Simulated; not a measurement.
# NaCd4As3, PBE: a self-consistent calculation at fixed positions

Program: an electronic-structure code (development build), plane waves with its own PAW datasets. The cell is strained, with displaced atoms. It was generated, and needn't be a real material.

## Input

Lengths are in Å, energies in eV and positions fractional. Keys for the starting density, mixing and convergence are left out.

```yaml
crystal:
  lattice:
    - [2.1985, 3.807415, -0.000283]
    - [-2.199401, 3.807935, -0.000757]
    - [0.001496, -2.539963, 11.082309]
  atoms:
    - { symbol: Na, position: [0.432892, 0.482147, 0.52877] }
    - { symbol: Cd, position: [0.067771, 0.102546, 0.251835] }
    - { symbol: Cd, position: [0.920895, 0.894078, 0.725288] }
    - { symbol: Cd, position: [0.255575, 0.330593, 0.906747] }
    - { symbol: Cd, position: [0.735992, 0.69518, 0.120965] }
    - { symbol: As, position: [0.241755, 0.179516, 0.687322] }
    - { symbol: As, position: [0.760435, 0.715201, 0.331646] }
    - { symbol: As, position: [0.005907, 0.075359, 0.007871] }
kpoints:
  mp_grid: { grid: [5, 5, 2], shift: [0.0, 0.0, 0.5] }
magnetization:
  spin_polarized: false
scf:
  occupations: { method: methfessel_paxton, width: 0.0615 }
  lower_state_search: "off"
hamiltonian:
  pseudopotentials: { kind: paw }
  xc: pbe
basis:
  ecutwfc: 420
```

## Result

- Free energy: -49072.3433 eV per cell, -6134.0429 eV per atom (its zero depends on the PAW datasets)
- Energy extrapolated to zero smearing: -49072.3434 eV per cell
- Valence electrons: 134
- k-points at the start of the run: 25
- Spin: not polarised

Electrons near each atom are the smooth valence density's integral over a sphere (radii in Å: Na 1.40, Cd 1.40, As 1.40). The spheres may overlap, only waves up to 11 Å⁻¹ are summed, and the values aren't ionic charges.

| Atom | Electrons |
|---|---|
| Na 1 | 8.22 |
| Cd 2 | 18.92 |
| Cd 3 | 18.88 |
| Cd 4 | 18.89 |
| Cd 5 | 18.96 |
| As 6 | 14.33 |
| As 7 | 14.27 |
| As 8 | 14.23 |

Long-wave Fourier components of the smooth valence density, as its integral over the cell times exp(-iG·r), in electrons:

| h k l | d, Å | Re | Im |
|---|---|---|---|
| 0 0 1 | 11.082 | 20.1 | -1.29 |
| 0 0 2 | 5.541 | -22.1 | -8.43 |
| 0 1 0 | 3.784 | 17.3 | -3.97 |
| 1 0 0 | 3.783 | 31.9 | -2.50 |
| 1 1 -1 | 3.783 | 25.0 | -8.51 |
| 0 1 -1 | 3.713 | -13.3 | -12.0 |
| 1 0 -1 | 3.712 | -12.8 | 0.41 |
| 1 1 0 | 3.711 | -18.7 | -7.04 |
| 0 0 3 | 3.694 | 21.8 | 3.08 |
| 0 1 1 | 3.462 | 21.9 | -3.83 |
| 1 1 -2 | 3.462 | 19.8 | 10.6 |
| 1 0 1 | 3.462 | 38.6 | -3.19 |
| 0 1 -2 | 3.305 | -35.1 | 0.30 |
| 1 0 -2 | 3.304 | -32.9 | -5.06 |

This state isn't known to be the ground state.
